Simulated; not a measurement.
# Cu2V4O8, PBE +U: a self-consistent calculation at fixed positions

Program: an electronic-structure code (development build), plane waves with its own PAW datasets. The cell is a known structure type with other elements put in, at an estimated volume. It was generated, and needn't be a real material.

## Input

Lengths are in Å, energies in eV and positions fractional. Keys for the starting density, mixing and convergence are left out.

```yaml
crystal:
  lattice:
    - [0.0, 4.28432941, 4.28432941]
    - [4.28432941, 0.0, 4.28432941]
    - [4.28432941, 4.28432941, 0.0]
  atoms:
    - { symbol: Cu, position: [0.125, 0.125, 0.125], spin: 1.0 }
    - { symbol: Cu, position: [0.875, 0.875, 0.875], spin: 1.0 }
    - { symbol: V, position: [0.5, 0.5, 0.5], spin: 2.0 }
    - { symbol: V, position: [0.0, 0.5, 0.5], spin: 2.0 }
    - { symbol: V, position: [0.5, 0.5, 0.0], spin: 2.0 }
    - { symbol: V, position: [0.5, 0.0, 0.5], spin: 2.0 }
    - { symbol: O, position: [0.2605, 0.2605, 0.2605] }
    - { symbol: O, position: [0.2815, 0.7395, 0.7395] }
    - { symbol: O, position: [0.2605, 0.2605, 0.7185] }
    - { symbol: O, position: [0.7395, 0.2815, 0.7395] }
    - { symbol: O, position: [0.7185, 0.2605, 0.2605] }
    - { symbol: O, position: [0.7395, 0.7395, 0.7395] }
    - { symbol: O, position: [0.2605, 0.7185, 0.2605] }
    - { symbol: O, position: [0.7395, 0.7395, 0.2815] }
kpoints:
  mp_grid: { grid: [4, 4, 4], shift: [0.0, 0.0, 0.0] }
magnetization:
  spin_polarized: true
scf:
  occupations: { method: fermi_dirac }
hamiltonian:
  pseudopotentials: { kind: paw }
  xc: pbe
  hubbard:
    projectors: all-electron-ortho-atomic
    sites:
      - { species: Cu, l: d, u_eff: 6.93 }
      - { species: V, l: d, u_eff: 6.51 }
total_charge: -1
basis:
  ecutwfc: 420
```

## Result

- Free energy: -29416.3744 eV per cell, -2101.1696 eV per atom (its zero depends on the PAW datasets)
- Energy extrapolated to zero smearing: -29416.3222 eV per cell
- Valence electrons: 139
- k-points at the start of the run: 36 (the crystal's symmetry wasn't imposed)
- Spin: collinear
- Total spin moment of the cell: about 7.0 μB

Electrons near each atom are the smooth valence density's integral over a sphere (radii in Å: Cu 1.40, V 1.40, O 0.95). The spheres may overlap, only waves up to 11 Å⁻¹ are summed, and the values aren't ionic charges. The spin moments are the program's own, from other spheres that don't overlap.

| Atom | Electrons | Spin moment, μB |
|---|---|---|
| Cu 1 | 18.87 | -0.27 |
| Cu 2 | 18.87 | -0.27 |
| V 3 | 12.60 | 1.61 |
| V 4 | 12.59 | 1.61 |
| V 5 | 12.59 | 1.62 |
| V 6 | 12.59 | 1.62 |
| O 7 | 5.77 | -0.04 |
| O 8 | 5.77 | -0.04 |
| O 9 | 5.76 | -0.09 |
| O 10 | 5.76 | -0.09 |
| O 11 | 5.77 | -0.04 |
| O 12 | 5.77 | -0.04 |
| O 13 | 5.76 | -0.09 |
| O 14 | 5.76 | -0.09 |

Long-wave Fourier components of the smooth valence density, as its integral over the cell times exp(-iG·r), in electrons:

| h k l | d, Å | Re | Im |
|---|---|---|---|
| 0 0 1 | 4.947 | -1.39 | 0.00 |
| 0 1 0 | 4.947 | -1.39 | 0.00 |
| 1 0 0 | 4.947 | -1.45 | 0.00 |
| 1 1 1 | 4.947 | 1.50 | 0.00 |
| 0 1 1 | 4.284 | -0.05 | 0.00 |
| 0 1 -1 | 3.030 | 30.0 | 0.00 |
| 1 0 -1 | 3.030 | 30.0 | 0.00 |
| 1 1 2 | 3.030 | -30.0 | 0.00 |
| 1 2 1 | 3.030 | -30.0 | 0.00 |
| 1 -1 0 | 3.030 | 30.0 | 0.00 |
| 2 1 1 | 3.030 | -29.8 | 0.00 |
| 0 1 2 | 2.583 | -32.7 | 0.00 |
| 0 2 1 | 2.583 | -32.7 | 0.00 |
| 1 0 2 | 2.583 | -32.7 | 0.00 |

This state isn't known to be the ground state.
